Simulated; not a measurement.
# Rh3Sc, r2SCAN: a self-consistent calculation at fixed positions

Program: an electronic-structure code (development build), plane waves with its own PAW datasets. The cell is a known structure type with other elements put in, at an estimated volume. It was generated, and needn't be a real material.

## Input

Lengths are in Å, energies in eV and positions fractional. Keys for the starting density, mixing and convergence are left out.

```yaml
crystal:
  lattice:
    - [3.9135, 0.0, 0.0]
    - [0.0, 3.9135, 0.0]
    - [0.0, 0.0, 3.9135]
  atoms:
    - { symbol: Rh, position: [0.0, 0.5, 0.5] }
    - { symbol: Rh, position: [0.5, 0.0, 0.5] }
    - { symbol: Rh, position: [0.5, 0.5, 0.0] }
    - { symbol: Sc, position: [0.0, 0.0, 0.0] }
kpoints:
  mp_grid: { grid: [5, 5, 5], shift: [0.5, 0.5, 0.5] }
magnetization:
  spin_polarized: false
scf:
  occupations: { method: fermi_dirac, width: 0.0398 }
  lower_state_search: "off"
hamiltonian:
  pseudopotentials: { kind: paw }
  xc: r2scan
basis:
  ecutwfc: 500
```

## Result

- Free energy: -21389.0411 eV per cell, -5347.2603 eV per atom (its zero depends on the PAW datasets)
- Energy extrapolated to zero smearing: -21389.0320 eV per cell
- Valence electrons: 62
- k-points at the start of the run: 10
- Spin: not polarised

Electrons near each atom are the smooth valence density's integral over a sphere (radii in Å: Rh 1.40, Sc 1.40). The spheres may overlap, only waves up to 11 Å⁻¹ are summed, and the values aren't ionic charges.

| Atom | Electrons |
|---|---|
| Rh 1 | 16.38 |
| Rh 2 | 16.38 |
| Rh 3 | 16.38 |
| Sc 4 | 9.83 |

Long-wave Fourier components of the smooth valence density, as its integral over the cell times exp(-iG·r), in electrons:

| h k l | d, Å | Re | Im |
|---|---|---|---|
| 0 0 1 | 3.913 | -5.15 | 0.00 |
| 0 1 0 | 3.913 | -5.15 | 0.00 |
| 1 0 0 | 3.913 | -5.15 | 0.00 |
| 0 1 1 | 2.767 | -4.11 | 0.00 |
| 0 1 -1 | 2.767 | -4.11 | 0.00 |
| 1 0 1 | 2.767 | -4.11 | 0.00 |
| 1 0 -1 | 2.767 | -4.11 | 0.00 |
| 1 1 0 | 2.767 | -4.11 | 0.00 |
| 1 -1 0 | 2.767 | -4.11 | 0.00 |
| 1 1 1 | 2.260 | 28.5 | 0.00 |
| 1 1 -1 | 2.260 | 28.5 | 0.00 |
| 1 -1 1 | 2.260 | 28.5 | 0.00 |
| 1 -1 -1 | 2.260 | 28.5 | 0.00 |
| 0 0 2 | 1.957 | 23.2 | 0.00 |

This state isn't known to be the ground state.
